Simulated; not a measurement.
# O6V2B2, r2SCAN: a self-consistent calculation at fixed positions

Program: an electronic-structure code (development build), plane waves with its own PAW datasets. The cell is strained, with displaced atoms. It was generated, and needn't be a real material.

## Input

Lengths are in Å, energies in eV and positions fractional. Keys for the starting density, mixing and convergence are left out.

```yaml
crystal:
  lattice:
    - [2.286498, 3.976732, 0.027892]
    - [-2.388642, 4.035705, 0.082553]
    - [-2.411809, 1.431635, 4.864808]
  atoms:
    - { symbol: O, position: [0.937968, 0.542881, 0.735862] }
    - { symbol: O, position: [0.525071, 0.196765, 0.745288] }
    - { symbol: O, position: [0.233891, 0.815224, 0.753953] }
    - { symbol: O, position: [0.078554, 0.486646, 0.268338] }
    - { symbol: O, position: [0.489296, 0.794683, 0.257703] }
    - { symbol: O, position: [0.743814, 0.220976, 0.238999] }
    - { symbol: V, position: [0.984229, 0.002229, 0.989429] }
    - { symbol: V, position: [0.506839, 0.982658, 0.514309] }
    - { symbol: B, position: [0.241009, 0.547781, 0.725282] }
    - { symbol: B, position: [0.75728, 0.496197, 0.254962] }
kpoints:
  mp_grid: { grid: [5, 5, 4], shift: [0.0, 0.5, 0.0] }
magnetization:
  spin_polarized: false
scf:
  occupations: { method: fermi_dirac, width: 0.0121 }
  lower_state_search: "off"
hamiltonian:
  pseudopotentials: { kind: paw }
  xc: r2scan
basis:
  ecutwfc: 500
```

## Result

- Free energy: -9565.6599 eV per cell, -956.5660 eV per atom (its zero depends on the PAW datasets)
- Energy extrapolated to zero smearing: -9565.6562 eV per cell
- Valence electrons: 68
- k-points at the start of the run: 51
- Spin: not polarised

Electrons near each atom are the smooth valence density's integral over a sphere (radii in Å: O 0.95, V 1.40, B 1.15). The spheres may overlap, only waves up to 11 Å⁻¹ are summed, and the values aren't ionic charges.

| Atom | Electrons |
|---|---|
| O 1 | 5.95 |
| O 2 | 5.86 |
| O 3 | 6.02 |
| O 4 | 5.89 |
| O 5 | 5.94 |
| O 6 | 5.93 |
| V 7 | 12.36 |
| V 8 | 12.96 |
| B 9 | 5.11 |
| B 10 | 5.23 |

Long-wave Fourier components of the smooth valence density, as the integral over the cell of the density times exp(-iG·r), in electrons:

| h k l | d, Å | Re | Im |
|---|---|---|---|
| 0 0 1 | 4.817 | -1.35 | 1.56 |
| 0 1 1 | 3.962 | -0.94 | 1.49 |
| 1 0 0 | 3.843 | -0.49 | 1.38 |
| 1 1 0 | 3.832 | -1.54 | 1.16 |
| 1 1 1 | 3.543 | 12.2 | 1.00 |
| 1 0 -1 | 3.504 | 10.3 | 0.19 |
| 0 1 0 | 3.502 | 11.5 | 1.88 |
| 0 1 2 | 2.752 | 19.4 | -0.50 |
| 1 0 1 | 2.671 | 20.2 | 1.46 |
| 1 1 -1 | 2.647 | 21.8 | 1.21 |
| 0 0 2 | 2.408 | -10.4 | -0.52 |
| 1 1 2 | 2.374 | 1.56 | 1.11 |
| 1 0 -2 | 2.348 | -0.58 | -1.20 |
| 1 2 1 | 2.343 | 3.43 | 2.41 |

This state isn't known to be the ground state.
